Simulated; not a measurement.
# YAsPt, PBE: a self-consistent calculation at fixed positions

Program: an electronic-structure code (development build), plane waves with its own PAW datasets. The cell is a slab in vacuum. It was generated, and needn't be a real material.

## Input

Lengths are in Å, energies in eV and positions fractional. Keys for the starting density, mixing and convergence are left out.

```yaml
crystal:
  lattice:
    - [4.425684, 0.0, 0.0]
    - [-2.183902, 3.779737, 0.0]
    - [0.0, 0.0, 15.728238]
  atoms:
    - { symbol: "Y", position: [0.602429, 0.520358, 0.036281] }
    - { symbol: As, position: [0.270522, 0.814317, 0.12974] }
    - { symbol: Pt, position: [0.616195, 0.520695, 0.200393] }
kpoints:
  mp_grid: { grid: [5, 5, 1], shift: [0.0, 0.0, 0.0] }
magnetization:
  spin_polarized: false
scf:
  occupations: { method: methfessel_paxton, width: 0.0463 }
  lower_state_search: "off"
hamiltonian:
  pseudopotentials: { kind: paw }
  xc: pbe
basis:
  ecutwfc: 420
```

## Result

- Free energy: -21226.8953 eV per cell, -7075.6318 eV per atom (its zero depends on the PAW datasets)
- Energy extrapolated to zero smearing: -21226.8954 eV per cell
- Valence electrons: 44
- k-points at the start of the run: 13
- Spin: not polarised

Electrons near each atom are the smooth valence density's integral over a sphere (radii in Å: Y 1.40, As 1.40, Pt 1.40). The spheres may overlap, only waves up to 11 Å⁻¹ are summed, and the values aren't ionic charges.

| Atom | Electrons |
|---|---|
| Y 1 | 8.92 |
| As 2 | 13.98 |
| Pt 3 | 16.81 |

Long-wave Fourier components of the smooth valence density, as its integral over the cell times exp(-iG·r), in electrons:

| h k l | d, Å | Re | Im |
|---|---|---|---|
| 0 0 1 | 15.728 | 25.8 | -30.0 |
| 0 0 2 | 7.864 | -5.82 | -28.1 |
| 0 0 3 | 5.243 | -15.9 | -4.74 |
| 0 0 4 | 3.932 | -3.40 | 8.46 |
| 1 0 0 | 3.832 | -16.4 | 1.20 |
| 1 -1 0 | 3.807 | 5.32 | -13.6 |
| 0 1 0 | 3.780 | -14.8 | 13.0 |
| 1 0 1 | 3.723 | -8.09 | 9.97 |
| 1 0 -1 | 3.723 | -9.81 | -12.7 |
| 1 -1 1 | 3.700 | -8.64 | -10.8 |
| 1 -1 -1 | 3.700 | 10.9 | -3.98 |
| 0 1 1 | 3.675 | 2.29 | 18.7 |
| 0 1 -1 | 3.675 | -16.3 | -1.80 |
| 1 0 2 | 3.445 | -1.25 | 6.17 |

This state isn't known to be the ground state.
